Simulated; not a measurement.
# CaTl3, PBE: a self-consistent calculation at fixed positions

Program: an electronic-structure code (development build), plane waves with its own PAW datasets. The cell is strained, with displaced atoms. It was generated, and needn't be a real material.

## Input

Lengths are in Å, energies in eV and positions fractional. Keys for the starting density, mixing and convergence are left out.

```yaml
crystal:
  lattice:
    - [4.654433, 0.013586, -0.006996]
    - [0.013586, 4.583938, 0.028405]
    - [-0.006996, 0.028405, 4.696773]
  atoms:
    - { symbol: Ca, position: [0.981947, 0.026968, 0.986951] }
    - { symbol: Tl, position: [0.941733, 0.479436, 0.492336] }
    - { symbol: Tl, position: [0.445218, 0.079578, 0.453016] }
    - { symbol: Tl, position: [0.429151, 0.462133, 0.043937] }
kpoints:
  mp_grid: { grid: [4, 4, 4], shift: [0.0, 0.5, 0.0] }
magnetization:
  spin_polarized: false
scf:
  occupations: { method: fermi_dirac }
  lower_state_search: "off"
hamiltonian:
  pseudopotentials: { kind: paw }
  xc: pbe
basis:
  ecutwfc: 420
```

## Result

- Free energy: -36148.6869 eV per cell, -9037.1717 eV per atom (its zero depends on the PAW datasets)
- Energy extrapolated to zero smearing: -36148.6486 eV per cell
- Valence electrons: 49
- k-points at the start of the run: 32
- Spin: not polarised

Electrons near each atom are the smooth valence density's integral over a sphere (radii in Å: Ca 1.40, Tl 1.40). The spheres may overlap, only waves up to 11 Å⁻¹ are summed, and the values aren't ionic charges.

| Atom | Electrons |
|---|---|
| Ca 1 | 8.54 |
| Tl 2 | 11.40 |
| Tl 3 | 11.48 |
| Tl 4 | 11.47 |

Long-wave Fourier components of the smooth valence density, as its integral over the cell times exp(-iG·r), in electrons:

| h k l | d, Å | Re | Im |
|---|---|---|---|
| 0 0 1 | 4.697 | -2.24 | -5.35 |
| 1 0 0 | 4.654 | -1.44 | -3.16 |
| 0 1 0 | 4.584 | -3.21 | -9.39 |
| 1 0 -1 | 3.311 | 0.67 | -6.86 |
| 1 0 1 | 3.301 | -2.46 | 1.33 |
| 0 1 1 | 3.301 | -1.60 | 2.59 |
| 1 1 0 | 3.276 | -2.33 | 1.96 |
| 0 1 -1 | 3.260 | 1.41 | 0.79 |
| 1 -1 0 | 3.256 | 0.73 | -4.16 |
| 1 1 1 | 2.695 | 21.8 | 6.52 |
| 1 -1 -1 | 2.690 | 21.4 | 8.12 |
| 1 1 -1 | 2.678 | 19.2 | 4.22 |
| 1 -1 1 | 2.663 | 18.8 | 8.45 |
| 0 0 2 | 2.348 | 17.7 | 1.35 |

This state isn't known to be the ground state.
